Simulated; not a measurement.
# Cu2S8Ir4, a composed functional: a self-consistent calculation at fixed positions

Program: an electronic-structure code (development build), plane waves with its own PAW datasets. The cell is a crystal's, with a point defect. It was generated, and needn't be a real material.

## Input

Lengths are in Å, energies in eV and positions fractional. Keys for the starting density, mixing and convergence are left out.

```yaml
crystal:
  lattice:
    - [-0.10222, 4.898057, 4.988503]
    - [5.055122, -0.037514, 4.923797]
    - [5.095279, 4.873509, -0.077671]
  atoms:
    - { symbol: Cu, position: [0.01227, 0.977065, 0.007728] }
    - { symbol: Cu, position: [0.263134, 0.231811, 0.239184] }
    - { symbol: S, position: [0.619501, 0.630681, 0.6332] }
    - { symbol: Ir, position: [0.127342, 0.6135, 0.637989] }
    - { symbol: Ir, position: [0.622466, 0.61589, 0.115934] }
    - { symbol: Ir, position: [0.61887, 0.114601, 0.614675] }
    - { symbol: S, position: [0.363487, 0.390346, 0.38173] }
    - { symbol: S, position: [0.393495, 0.891559, 0.866324] }
    - { symbol: S, position: [0.381139, 0.396916, 0.83364] }
    - { symbol: S, position: [0.862261, 0.398543, 0.84644] }
    - { symbol: S, position: [0.842811, 0.386878, 0.378951] }
    - { symbol: S, position: [0.848218, 0.860975, 0.874312] }
    - { symbol: Ir, position: [0.397833, 0.839981, 0.38707] }
    - { symbol: S, position: [0.862346, 0.857752, 0.398711] }
kpoints:
  mp_grid: { grid: [3, 3, 3], shift: [0.0, 0.5, 0.5] }
magnetization:
  spin_polarized: false
scf:
  occupations: { method: fermi_dirac, width: 0.1381 }
  lower_state_search: "off"
hamiltonian:
  pseudopotentials: { kind: paw }
  xc: { exchange: r2scan, correlation: pbesol }
basis:
  ecutwfc: 500
```

## Result

- Free energy: -68388.7308 eV per cell, -4884.9093 eV per atom (its zero depends on the PAW datasets)
- Energy extrapolated to zero smearing: -68388.5649 eV per cell
- Valence electrons: 154
- k-points at the start of the run: 14
- Spin: not polarised

Electrons near each atom are the smooth valence density's integral over a sphere (radii in Å: Cu 1.40, S 1.32, Ir 1.40). The spheres may overlap, only waves up to 11 Å⁻¹ are summed, and the values aren't ionic charges.

| Atom | Electrons |
|---|---|
| Cu 1 | 18.65 |
| Cu 2 | 18.80 |
| S 3 | 5.52 |
| Ir 4 | 16.20 |
| Ir 5 | 16.16 |
| Ir 6 | 16.12 |
| S 7 | 5.52 |
| S 8 | 5.58 |
| S 9 | 5.54 |
| S 10 | 5.48 |
| S 11 | 5.39 |
| S 12 | 5.54 |
| Ir 13 | 16.13 |
| S 14 | 5.46 |

Long-wave Fourier components of the smooth valence density, as its integral over the cell times exp(-iG·r), in electrons:

| h k l | d, Å | Re | Im |
|---|---|---|---|
| 1 0 0 | 5.852 | -8.87 | -9.42 |
| 0 0 1 | 5.814 | -4.19 | -7.74 |
| 0 1 0 | 5.756 | 7.85 | 8.90 |
| 1 1 1 | 5.698 | -17.1 | -7.34 |
| 0 1 1 | 5.125 | -0.33 | -1.42 |
| 1 1 0 | 4.994 | -1.93 | 0.51 |
| 1 0 1 | 4.904 | 3.70 | 16.7 |
| 1 0 -1 | 3.628 | 31.4 | -3.25 |
| 1 -1 0 | 3.565 | 14.9 | -1.77 |
| 1 2 1 | 3.527 | 31.0 | 2.58 |
| 1 1 2 | 3.521 | 47.2 | 0.45 |
| 0 1 -1 | 3.504 | 15.1 | 2.95 |
| 2 1 1 | 3.494 | 47.2 | 1.93 |
| 1 -1 -1 | 3.104 | 42.7 | 22.7 |

This state isn't known to be the ground state.
